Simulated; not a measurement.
# C4OSiH12, r2SCAN: a self-consistent calculation at fixed positions

Program: an electronic-structure code (development build), plane waves with its own PAW datasets. The system is an isolated atom, molecule or cluster in a periodic box.

## Input

Lengths are in Å, energies in eV and positions fractional. Keys for the starting density, mixing and convergence are left out.

```yaml
crystal:
  lattice:
    - [15.609592, 0.0, 0.0]
    - [0.0, 13.976716, 0.0]
    - [0.0, 0.0, 16.847007]
  atoms:
    - { symbol: C, position: [0.479863365, 0.501626151, 0.357192564] }
    - { symbol: C, position: [0.463054775, 0.457240394, 0.439413258] }
    - { symbol: C, position: [0.52305122, 0.508714813, 0.496624709] }
    - { symbol: O, position: [0.501053701, 0.481131317, 0.575159254] }
    - { symbol: Si, position: [0.419168497, 0.554005767, 0.611437753] }
    - { symbol: C, position: [0.612962405, 0.474502259, 0.482540484] }
    - { symbol: H, position: [0.538304541, 0.475381388, 0.334024224] }
    - { symbol: H, position: [0.426984234, 0.48328637, 0.320171075] }
    - { symbol: H, position: [0.485288687, 0.578829302, 0.363115168] }
    - { symbol: H, position: [0.47750501, 0.38592215, 0.439802721] }
    - { symbol: H, position: [0.3997212, 0.468477184, 0.452617771] }
    - { symbol: H, position: [0.521055189, 0.580232408, 0.491999518] }
    - { symbol: H, position: [0.443596156, 0.601881025, 0.679828925] }
    - { symbol: H, position: [0.3455519, 0.496763319, 0.631312275] }
    - { symbol: H, position: [0.392850273, 0.61407785, 0.551210244] }
    - { symbol: H, position: [0.63430989, 0.504309053, 0.424578056] }
    - { symbol: H, position: [0.6544481, 0.506922385, 0.531469772] }
    - { symbol: H, position: [0.618308979, 0.397970492, 0.481461368] }
kpoints:
  mp_grid: { grid: [1, 1, 1], shift: [0.0, 0.0, 0.0] }
magnetization:
  spin_polarized: false
scf:
  occupations: { method: fixed }
  lower_state_search: "off"
hamiltonian:
  pseudopotentials: { kind: paw }
  xc: r2scan
basis:
  ecutwfc: 500
```

## Result

- Free energy: -2406.8161 eV per cell, -133.7120 eV per atom (its zero depends on the PAW datasets)
- Valence electrons: 38
- k-points at the start of the run: 1
- Spin: not polarised

Electrons near each atom are the smooth valence density's integral over a sphere (radii in Å: C 1.06, O 0.95, Si 1.40, H 0.66). The spheres may overlap, only waves up to 11 Å⁻¹ are summed, and the values aren't ionic charges.

| Atom | Electrons |
|---|---|
| C 1 | 4.70 |
| C 2 | 4.83 |
| C 3 | 4.97 |
| O 4 | 5.92 |
| Si 5 | 4.64 |
| C 6 | 4.63 |
| H 7 | 0.93 |
| H 8 | 0.91 |
| H 9 | 0.89 |
| H 10 | 0.98 |
| H 11 | 0.98 |
| H 12 | 1.03 |
| H 13 | 0.80 |
| H 14 | 0.77 |
| H 15 | 0.81 |
| H 16 | 0.86 |
| H 17 | 0.82 |
| H 18 | 0.90 |

Long-wave Fourier components of the smooth valence density, as its integral over the cell times exp(-iG·r), in electrons:

| h k l | d, Å | Re | Im |
|---|---|---|---|
| 0 0 1 | 16.847 | -31.4 | -1.43 |
| 1 0 0 | 15.610 | -33.6 | -0.51 |
| 0 1 0 | 13.977 | -35.5 | -0.39 |
| 1 0 1 | 11.450 | 29.2 | 1.01 |
| 1 0 -1 | 11.450 | 26.1 | -2.51 |
| 0 1 1 | 10.757 | 27.6 | 2.47 |
| 0 1 -1 | 10.757 | 31.0 | -0.71 |
| 1 1 0 | 10.413 | 32.8 | 0.59 |
| 1 -1 0 | 10.413 | 30.0 | -0.16 |
| 1 1 1 | 8.857 | -26.8 | -1.06 |
| 1 1 -1 | 8.857 | -27.1 | 1.30 |
| 1 -1 1 | 8.857 | -27.5 | -0.82 |
| 1 -1 -1 | 8.857 | -21.9 | 4.28 |
| 0 0 2 | 8.424 | 16.8 | 1.19 |

This state isn't known to be the ground state.
